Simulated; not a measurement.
# Cr2P2O10, a composed functional: a self-consistent calculation at fixed positions

Program: an electronic-structure code (development build), plane waves with its own PAW datasets. The cell is a known structure type with other elements put in, at an estimated volume. It was generated, and needn't be a real material.

## Input

Lengths are in Å, energies in eV and positions fractional. Keys for the starting density, mixing and convergence are left out.

```yaml
crystal:
  lattice:
    - [6.22869021, 0.0, 0.0]
    - [0.0, 6.22869021, 0.0]
    - [0.0, 0.0, 4.00179672]
  atoms:
    - { symbol: Cr, position: [0.25, 0.25, 0.7828] }
    - { symbol: Cr, position: [0.75, 0.75, 0.2172] }
    - { symbol: P, position: [0.25, 0.75, 0.5] }
    - { symbol: P, position: [0.75, 0.25, 0.5] }
    - { symbol: O, position: [0.25, 0.25, 0.2172] }
    - { symbol: O, position: [0.75, 0.75, 0.7828] }
    - { symbol: O, position: [0.7737, 0.4462, 0.2902] }
    - { symbol: O, position: [0.0538, 0.7737, 0.2902] }
    - { symbol: O, position: [0.7263, 0.0538, 0.2902] }
    - { symbol: O, position: [0.4462, 0.7263, 0.2902] }
    - { symbol: O, position: [0.2263, 0.5538, 0.7098] }
    - { symbol: O, position: [0.9462, 0.2263, 0.7098] }
    - { symbol: O, position: [0.2737, 0.9462, 0.7098] }
    - { symbol: O, position: [0.5538, 0.2737, 0.7098] }
kpoints:
  mp_grid: { grid: [3, 3, 5], shift: [0.0, 0.0, 0.5] }
magnetization:
  spin_polarized: false
scf:
  occupations: { method: gaussian, width: 0.0157 }
  lower_state_search: "off"
hamiltonian:
  pseudopotentials: { kind: paw }
  xc:
    exchange: { pbe: { weight: 1.0, kappa: 0.903, mu: 0.1647 } }
    correlation: { pbe: { weight: 1.0, beta: 0.0528 } }
basis:
  ecutwfc: 420
```

## Result

- Free energy: -13861.0915 eV per cell, -990.0780 eV per atom (its zero depends on the PAW datasets)
- Energy extrapolated to zero smearing: -13861.0902 eV per cell
- Valence electrons: 98
- k-points at the start of the run: 9
- Spin: not polarised

Electrons near each atom are the smooth valence density's integral over a sphere (radii in Å: Cr 1.40, P 1.39, O 0.95). The spheres may overlap, only waves up to 11 Å⁻¹ are summed, and the values aren't ionic charges.

| Atom | Electrons |
|---|---|
| Cr 1 | 14.48 |
| Cr 2 | 14.48 |
| P 3 | 10.77 |
| P 4 | 10.77 |
| O 5 | 5.51 |
| O 6 | 5.51 |
| O 7 | 5.93 |
| O 8 | 5.93 |
| O 9 | 5.93 |
| O 10 | 5.93 |
| O 11 | 5.93 |
| O 12 | 5.93 |
| O 13 | 5.93 |
| O 14 | 5.93 |

Long-wave Fourier components of the smooth valence density, as its integral over the cell times exp(-iG·r), in electrons:

| h k l | d, Å | Re | Im |
|---|---|---|---|
| 1 1 0 | 4.404 | -13.1 | 0.00 |
| 1 -1 0 | 4.404 | 13.1 | 0.00 |
| 0 0 1 | 4.002 | -8.60 | 0.00 |
| 0 1 1 | 3.367 | 22.1 | 0.00 |
| 0 1 -1 | 3.367 | -22.1 | 0.00 |
| 1 0 1 | 3.367 | 22.1 | 0.00 |
| 1 0 -1 | 3.367 | -22.1 | 0.00 |
| 0 2 0 | 3.114 | -33.9 | 0.00 |
| 2 0 0 | 3.114 | -33.9 | 0.00 |
| 1 1 1 | 2.962 | -11.5 | 0.00 |
| 1 1 -1 | 2.962 | -11.5 | 0.00 |
| 1 -1 1 | 2.962 | 11.5 | 0.00 |
| 1 -1 -1 | 2.962 | 11.5 | 0.00 |
| 0 2 1 | 2.458 | -2.43 | 0.00 |

This state isn't known to be the ground state.
